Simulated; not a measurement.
# Zn3Cd2Ca2N2, r2SCAN: a self-consistent calculation at fixed positions

Program: an electronic-structure code (development build), plane waves with its own PAW datasets. The cell is a stack of two films. It was generated, and needn't be a real material.

## Input

Lengths are in Å, energies in eV and positions fractional. Keys for the starting density, mixing and convergence are left out.

```yaml
crystal:
  lattice:
    - [3.330573, -0.038694, -0.07117]
    - [-0.038694, 3.454135, 0.032846]
    - [-0.287236, 0.132566, 13.741901]
  atoms:
    - { symbol: Zn, position: [0.8912, 0.121358, 0.068513] }
    - { symbol: Zn, position: [0.876723, 0.068914, 0.275413] }
    - { symbol: Cd, position: [0.424019, 0.608396, 0.166675] }
    - { symbol: Cd, position: [0.361147, 0.600453, 0.39429] }
    - { symbol: Zn, position: [0.493563, 0.68891, 0.734944] }
    - { symbol: Ca, position: [0.047523, 0.200313, 0.881663] }
    - { symbol: Ca, position: [0.983376, 0.196765, 0.558883] }
    - { symbol: "N", position: [0.625826, 0.723978, 0.592733] }
    - { symbol: "N", position: [0.513026, 0.769041, 0.861371] }
kpoints:
  mp_grid: { grid: [5, 5, 2], shift: [0.5, 0.0, 0.0] }
magnetization:
  spin_polarized: false
scf:
  occupations: { method: methfessel_paxton, width: 0.2141 }
  lower_state_search: "off"
hamiltonian:
  pseudopotentials: { kind: paw }
  xc: r2scan
total_charge: -1
basis:
  ecutwfc: 500
```

## Result

- Free energy: -30916.5015 eV per cell, -3435.1668 eV per atom (its zero depends on the PAW datasets)
- Energy extrapolated to zero smearing: -30916.5045 eV per cell
- Valence electrons: 107
- k-points at the start of the run: 26
- Spin: not polarised

Electrons near each atom are the smooth valence density's integral over a sphere (radii in Å: Zn 1.40, Cd 1.40, Ca 1.40, N 1.02). The spheres may overlap, only waves up to 11 Å⁻¹ are summed, and the values aren't ionic charges.

| Atom | Electrons |
|---|---|
| Zn 1 | 11.28 |
| Zn 2 | 11.31 |
| Cd 3 | 18.92 |
| Cd 4 | 18.81 |
| Zn 5 | 11.91 |
| Ca 6 | 8.82 |
| Ca 7 | 8.86 |
| N 8 | 4.83 |
| N 9 | 4.94 |

Long-wave Fourier components of the smooth valence density, as its integral over the cell times exp(-iG·r), in electrons:

| h k l | d, Å | Re | Im |
|---|---|---|---|
| 0 0 1 | 13.731 | -0.74 | -17.3 |
| 0 0 2 | 6.865 | -10.6 | -1.95 |
| 0 0 3 | 4.577 | -10.5 | -6.21 |
| 0 1 0 | 3.453 | -7.98 | 12.0 |
| 0 0 4 | 3.433 | -18.2 | -1.09 |
| 0 1 1 | 3.363 | 8.41 | -2.67 |
| 0 1 -1 | 3.334 | 9.17 | -12.3 |
| 1 0 0 | 3.328 | -12.1 | -4.21 |
| 1 0 -1 | 3.266 | 9.65 | 5.07 |
| 1 0 1 | 3.204 | 1.05 | 5.80 |
| 0 1 2 | 3.108 | 3.00 | -16.1 |
| 0 1 -2 | 3.062 | 4.36 | -12.6 |
| 1 0 -2 | 3.045 | 4.10 | -0.85 |
| 1 0 2 | 2.946 | 25.6 | 0.86 |

This state isn't known to be the ground state.
